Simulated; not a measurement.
# BaSb2O8Zr, r2SCAN: a self-consistent calculation at fixed positions

Program: an electronic-structure code (development build), plane waves with its own PAW datasets. The cell is a known structure type with other elements put in, at an estimated volume. It was generated, and needn't be a real material.

## Input

Lengths are in Å, energies in eV and positions fractional. Keys for the starting density, mixing and convergence are left out.

```yaml
crystal:
  lattice:
    - [5.520878, 0.0, 0.0]
    - [-2.760439, 4.781221, 0.0]
    - [0.0, 0.0, 8.275759]
  atoms:
    - { symbol: Ba, position: [0.0, 0.0, 0.0] }
    - { symbol: Sb, position: [0.3333, 0.6667, 0.732] }
    - { symbol: Sb, position: [0.6667, 0.3333, 0.268] }
    - { symbol: O, position: [0.3333, 0.6667, 0.9298] }
    - { symbol: O, position: [0.6667, 0.3333, 0.0702] }
    - { symbol: Zr, position: [0.0, 0.0, 0.5] }
    - { symbol: O, position: [0.1745, 0.349, 0.6655] }
    - { symbol: O, position: [0.651, 0.8255, 0.6655] }
    - { symbol: O, position: [0.1745, 0.8255, 0.6655] }
    - { symbol: O, position: [0.349, 0.1745, 0.3345] }
    - { symbol: O, position: [0.8255, 0.651, 0.3345] }
    - { symbol: O, position: [0.8255, 0.1745, 0.3345] }
kpoints:
  mp_grid: { grid: [4, 4, 2], shift: [0.0, 0.0, 0.5] }
magnetization:
  spin_polarized: false
scf:
  occupations: { method: fermi_dirac, width: 0.0246 }
  lower_state_search: "off"
hamiltonian:
  pseudopotentials: { kind: paw }
  xc: r2scan
basis:
  ecutwfc: 500
```

## Result

- Free energy: -27698.6916 eV per cell, -2308.2243 eV per atom (its zero depends on the PAW datasets)
- Energy extrapolated to zero smearing: -27698.6916 eV per cell
- Valence electrons: 100
- k-points at the start of the run: 10
- Spin: not polarised

Electrons near each atom are the smooth valence density's integral over a sphere (radii in Å: Ba 1.40, Sb 1.40, O 0.95, Zr 1.40). The spheres may overlap, only waves up to 11 Å⁻¹ are summed, and the values aren't ionic charges.

| Atom | Electrons |
|---|---|
| Ba 1 | 7.23 |
| Sb 2 | 17.37 |
| Sb 3 | 17.37 |
| O 4 | 5.96 |
| O 5 | 5.96 |
| Zr 6 | 9.89 |
| O 7 | 6.08 |
| O 8 | 6.08 |
| O 9 | 6.08 |
| O 10 | 6.08 |
| O 11 | 6.08 |
| O 12 | 6.08 |

Long-wave Fourier components of the smooth valence density, as its integral over the cell times exp(-iG·r), in electrons:

| h k l | d, Å | Re | Im |
|---|---|---|---|
| 0 0 1 | 8.276 | -12.4 | 0.00 |
| 1 0 0 | 4.781 | 1.08 | 0.00 |
| 0 1 0 | 4.781 | 1.08 | 0.00 |
| 1 -1 0 | 4.781 | 1.07 | 0.00 |
| 1 0 1 | 4.140 | 23.4 | 0.00 |
| 1 0 -1 | 4.140 | -39.1 | 0.00 |
| 0 1 1 | 4.140 | -39.1 | 0.00 |
| 0 1 -1 | 4.140 | 23.4 | 0.00 |
| 1 -1 1 | 4.140 | -39.1 | 0.00 |
| 1 -1 -1 | 4.140 | 23.4 | 0.00 |
| 0 0 2 | 4.138 | -16.6 | 0.00 |
| 0 1 2 | 3.129 | 18.9 | 0.00 |
| 0 1 -2 | 3.129 | 8.71 | 0.00 |
| 1 0 2 | 3.129 | 8.71 | 0.00 |

This state isn't known to be the ground state.
